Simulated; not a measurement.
# F6TiRb2K, PBE0: a self-consistent calculation at fixed positions

Program: an electronic-structure code (development build), plane waves with its own PAW datasets. The cell is strained, with displaced atoms. It was generated, and needn't be a real material.

## Input

Lengths are in Å, energies in eV and positions fractional. Keys for the starting density, mixing and convergence are left out.

```yaml
crystal:
  lattice:
    - [-0.109131, 4.248308, 4.520839]
    - [4.605282, -0.167267, 4.578974]
    - [4.472572, 4.173733, -0.034556]
  atoms:
    - { symbol: F, position: [0.779115, 0.231304, 0.188441] }
    - { symbol: F, position: [0.216468, 0.777474, 0.206056] }
    - { symbol: F, position: [0.221202, 0.766153, 0.756064] }
    - { symbol: F, position: [0.772598, 0.195372, 0.80945] }
    - { symbol: F, position: [0.22305, 0.236125, 0.773438] }
    - { symbol: F, position: [0.768607, 0.78333, 0.23418] }
    - { symbol: Ti, position: [0.994938, 0.009558, 0.006483] }
    - { symbol: Rb, position: [0.265323, 0.236898, 0.25233] }
    - { symbol: Rb, position: [0.745529, 0.738418, 0.763106] }
    - { symbol: K, position: [0.501047, 0.486572, 0.48793] }
kpoints:
  mp_grid: { grid: [2, 2, 3], shift: [0, 0, 0] }
magnetization:
  spin_polarized: false
scf:
  occupations: { method: gaussian, width: 0.1117 }
hamiltonian:
  pseudopotentials: { kind: paw }
  xc: pbe0
basis:
  ecutwfc: 420
```

## Result

The hybrid ran on the mesh above. Its free energy and density were then corrected to a 4×4×4 mesh, by adding the change that a PBE run showed between the two meshes.

- Free energy: -15440.0875 eV per cell, -1544.0088 eV per atom (its zero depends on the PAW datasets)
- Valence electrons: 81
- k-points at the start of the run: 8
- Spin: not polarised

Electrons near each atom are the smooth valence density's integral over a sphere (radii in Å: F 0.96, Ti 1.40, Rb 1.40, K 1.40). The spheres may overlap, only waves up to 11 Å⁻¹ are summed, and the values aren't ionic charges.

| Atom | Electrons |
|---|---|
| F 1 | 6.79 |
| F 2 | 6.80 |
| F 3 | 6.72 |
| F 4 | 6.81 |
| F 5 | 6.74 |
| F 6 | 6.74 |
| Ti 7 | 11.97 |
| Rb 8 | 7.44 |
| Rb 9 | 7.44 |
| K 10 | 7.93 |

Long-wave Fourier components of the smooth valence density, as the integral over the cell of the density times exp(-iG·r), in electrons:

| h k l | d, Å | Re | Im |
|---|---|---|---|
| 0 1 0 | 5.312 | 9.35 | -0.90 |
| 1 0 0 | 5.220 | 8.26 | 0.45 |
| 0 0 1 | 5.103 | 11.5 | -0.62 |
| 1 1 1 | 5.047 | 9.98 | -1.20 |
| 0 1 1 | 4.588 | 17.1 | -3.06 |
| 1 1 0 | 4.566 | 16.8 | 1.80 |
| 1 0 1 | 4.289 | 17.9 | 3.75 |
| 1 2 1 | 3.244 | 11.3 | 1.99 |
| 1 0 -1 | 3.230 | 11.6 | 2.47 |
| 1 -1 0 | 3.222 | 12.0 | 0.83 |
| 0 1 -1 | 3.159 | 12.4 | -1.74 |
| 2 1 1 | 3.095 | 11.3 | 1.46 |
| 1 1 2 | 3.052 | 12.6 | -4.91 |
| 0 2 1 | 2.801 | 1.22 | -3.19 |

This state isn't known to be the ground state.
